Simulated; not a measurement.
# NdSe, r2SCAN: a self-consistent calculation at fixed positions

Program: an electronic-structure code (development build), plane waves with its own PAW datasets. The cell is a known structure type with other elements put in, at an estimated volume. It was generated, and needn't be a real material.

## Input

Lengths are in Å, energies in eV and positions fractional. Keys for the starting density, mixing and convergence are left out.

```yaml
crystal:
  lattice:
    - [0.0, 2.903857, 2.903857]
    - [2.903857, 0.0, 2.903857]
    - [2.903857, 2.903857, 0.0]
  atoms:
    - { symbol: Nd, position: [0.0, 0.0, 0.0] }
    - { symbol: Se, position: [0.5, 0.5, 0.5] }
kpoints:
  mp_grid: { grid: [5, 5, 5], shift: [0.0, 0.0, 0.0] }
magnetization:
  spin_polarized: false
scf:
  occupations: { method: fermi_dirac }
  lower_state_search: standard
hamiltonian:
  pseudopotentials: { kind: paw }
  xc: r2scan
basis:
  ecutwfc: 500
```

## Result

- Free energy: -12824.9453 eV per cell, -6412.4726 eV per atom (its zero depends on the PAW datasets)
- Energy extrapolated to zero smearing: -12824.7840 eV per cell
- Valence electrons: 30
- k-points at the start of the run: 63 (the crystal's symmetry wasn't imposed)
- Spin: not polarised

Electrons near each atom are the smooth valence density's integral over a sphere (radii in Å: Nd 1.40, Se 1.40). The spheres may overlap, only waves up to 11 Å⁻¹ are summed, and the values aren't ionic charges.

| Atom | Electrons |
|---|---|
| Nd 1 | 11.57 |
| Se 2 | 15.27 |

Long-wave Fourier components of the smooth valence density, as its integral over the cell times exp(-iG·r), in electrons:

| h k l | d, Å | Re | Im |
|---|---|---|---|
| 0 1 0 | 3.353 | -4.24 | 0.00 |
| 1 0 0 | 3.353 | -4.25 | 0.00 |
| 0 0 1 | 3.353 | -4.25 | 0.00 |
| 1 1 1 | 3.353 | -4.25 | 0.00 |
| 0 1 1 | 2.904 | 17.0 | 0.00 |
| 1 0 1 | 2.904 | 17.0 | 0.00 |
| 1 1 0 | 2.904 | 17.0 | 0.00 |
| 1 -1 0 | 2.053 | 11.4 | 0.00 |
| 0 1 -1 | 2.053 | 11.4 | 0.00 |
| 1 0 -1 | 2.053 | 11.4 | 0.00 |
| 1 2 1 | 2.053 | 11.4 | 0.00 |
| 2 1 1 | 2.053 | 11.4 | 0.00 |
| 1 1 2 | 2.053 | 11.4 | 0.00 |
| 1 -1 1 | 1.751 | -4.58 | 0.00 |

This state isn't known to be the ground state.
